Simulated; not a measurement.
# In8, PBE: a self-consistent calculation at fixed positions

Program: an electronic-structure code (development build), plane waves with its own PAW datasets. The cell is strained, with displaced atoms. It was generated, and needn't be a real material.

## Input

Lengths are in Å, energies in eV and positions fractional. Keys for the starting density, mixing and convergence are left out.

```yaml
crystal:
  lattice:
    - [-0.004449, -3.278791, 5.000086]
    - [6.461307, 0.005662, -0.002127]
    - [3.231867, 3.13526, 4.902818]
  atoms:
    - { symbol: In, position: [0.005479, 0.014957, 0.016746] }
    - { symbol: In, position: [0.027786, 0.537651, 0.960312] }
    - { symbol: In, position: [0.030154, 0.983065, 0.493372] }
    - { symbol: In, position: [0.497318, 0.248665, 0.528736] }
    - { symbol: In, position: [0.009988, 0.473805, 0.51078] }
    - { symbol: In, position: [0.512305, 0.767208, 0.49985] }
    - { symbol: In, position: [0.506224, 0.230817, 0.013463] }
    - { symbol: In, position: [0.509683, 0.777532, 0.002038] }
kpoints:
  mp_grid: { grid: [4, 3, 4], shift: [0.0, 0.0, 0.5] }
magnetization:
  spin_polarized: false
scf:
  occupations: { method: cold, width: 0.1166 }
  lower_state_search: "off"
hamiltonian:
  pseudopotentials: { kind: paw }
  xc: pbe
basis:
  ecutwfc: 420
```

## Result

- Free energy: -44782.4530 eV per cell, -5597.8066 eV per atom (its zero depends on the PAW datasets)
- Energy extrapolated to zero smearing: -44782.4524 eV per cell
- Valence electrons: 104
- k-points at the start of the run: 24
- Spin: not polarised

Electrons near each atom are the smooth valence density's integral over a sphere (radii in Å: In 1.40). The spheres may overlap, only waves up to 11 Å⁻¹ are summed, and the values aren't ionic charges.

| Atom | Electrons |
|---|---|
| In 1 | 11.42 |
| In 2 | 11.40 |
| In 3 | 11.43 |
| In 4 | 11.40 |
| In 5 | 11.39 |
| In 6 | 11.43 |
| In 7 | 11.43 |
| In 8 | 11.40 |

Long-wave Fourier components of the smooth valence density, as its integral over the cell times exp(-iG·r), in electrons:

| h k l | d, Å | Re | Im |
|---|---|---|---|
| 0 1 1 | 5.522 | 2.92 | -3.09 |
| 0 1 0 | 5.517 | 4.73 | 0.74 |
| 1 0 0 | 5.455 | -0.32 | -3.20 |
| 0 0 1 | 5.309 | -0.22 | 2.64 |
| 1 0 1 | 4.950 | 0.01 | 1.76 |
| 1 -1 0 | 4.376 | -3.02 | -0.61 |
| 1 1 1 | 4.370 | -2.21 | 0.30 |
| 1 -1 -1 | 3.526 | -2.65 | 4.27 |
| 1 1 0 | 3.520 | -3.80 | 1.09 |
| 1 -1 1 | 3.245 | -0.82 | -3.07 |
| 1 1 2 | 3.245 | -0.60 | -3.18 |
| 0 2 1 | 3.231 | 0.31 | -9.61 |
| 1 0 -1 | 3.204 | -0.68 | 0.03 |
| 0 1 2 | 3.105 | -0.93 | -2.81 |

This state isn't known to be the ground state.
